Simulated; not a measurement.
# Dy2O2Br2, PBEsol +U: a self-consistent calculation at fixed positions

Program: an electronic-structure code (development build), plane waves with its own PAW datasets. The cell is a known structure type with other elements put in, at an estimated volume. It was generated, and needn't be a real material.

## Input

Lengths are in Å, energies in eV and positions fractional. Keys for the starting density, mixing and convergence are left out.

```yaml
crystal:
  lattice:
    - [3.817789, 0.0, 0.0]
    - [0.0, 3.817789, 0.0]
    - [0.0, 0.0, 7.798058]
  atoms:
    - { symbol: Dy, position: [0.0, 0.5, 0.145], spin: 5.0 }
    - { symbol: Dy, position: [0.5, 0.0, 0.855], spin: -5.0 }
    - { symbol: O, position: [0.0, 0.0, 0.0] }
    - { symbol: O, position: [0.5, 0.5, 0.0] }
    - { symbol: Br, position: [0.0, 0.5, 0.66] }
    - { symbol: Br, position: [0.5, 0.0, 0.34] }
kpoints:
  mp_grid: { grid: [5, 5, 3], shift: [0.0, 0.0, 0.5] }
magnetization:
  spin_polarized: true
scf:
  occupations: { method: fermi_dirac }
hamiltonian:
  pseudopotentials: { kind: paw }
  xc: pbesol
  hubbard:
    projectors: all-electron-ortho-atomic
    sites: [{ species: Dy, l: f, u: 4.78, j: 0.65 }]
    double_counting: amf
basis:
  ecutwfc: 420
```

## Result

- Free energy: -27608.6480 eV per cell, -4601.4413 eV per atom (its zero depends on the PAW datasets)
- Energy extrapolated to zero smearing: -27608.6480 eV per cell
- Valence electrons: 66
- k-points at the start of the run: 38 (the crystal's symmetry wasn't imposed)
- Spin: collinear
- Total spin moment of the cell: about 0.0 μB

Electrons near each atom are the smooth valence density's integral over a sphere (radii in Å: Dy 1.40, O 0.95, Br 1.40). The spheres may overlap, only waves up to 11 Å⁻¹ are summed, and the values aren't ionic charges. The spin moments are the program's own, from other spheres that don't overlap.

| Atom | Electrons | Spin moment, μB |
|---|---|---|
| Dy 1 | 17.93 | 0.97 |
| Dy 2 | 17.93 | -0.97 |
| O 3 | 5.77 | 0.00 |
| O 4 | 5.77 | 0.00 |
| Br 5 | 6.13 | 0.00 |
| Br 6 | 6.13 | 0.00 |

Long-wave Fourier components of the smooth valence density, as its integral over the cell times exp(-iG·r), in electrons:

| h k l | d, Å | Re | Im |
|---|---|---|---|
| 0 0 1 | 7.798 | 27.4 | 0.00 |
| 0 0 2 | 3.899 | -0.43 | 0.00 |
| 0 1 1 | 3.429 | 0.00 | 15.5 |
| 0 1 -1 | 3.429 | 0.00 | -15.5 |
| 1 0 1 | 3.429 | 0.00 | -15.5 |
| 1 0 -1 | 3.429 | 0.00 | 15.5 |
| 0 1 2 | 2.728 | 0.00 | 26.9 |
| 0 1 -2 | 2.728 | 0.00 | -26.9 |
| 1 0 2 | 2.728 | 0.00 | -26.9 |
| 1 0 -2 | 2.728 | 0.00 | 26.9 |
| 1 1 0 | 2.700 | -19.2 | 0.00 |
| 1 -1 0 | 2.700 | -19.2 | 0.00 |
| 0 0 3 | 2.599 | -8.43 | 0.00 |
| 1 1 1 | 2.551 | -3.35 | 0.00 |

This state isn't known to be the ground state. An open f shell has many self-consistent states, and a run often ends in a higher one.
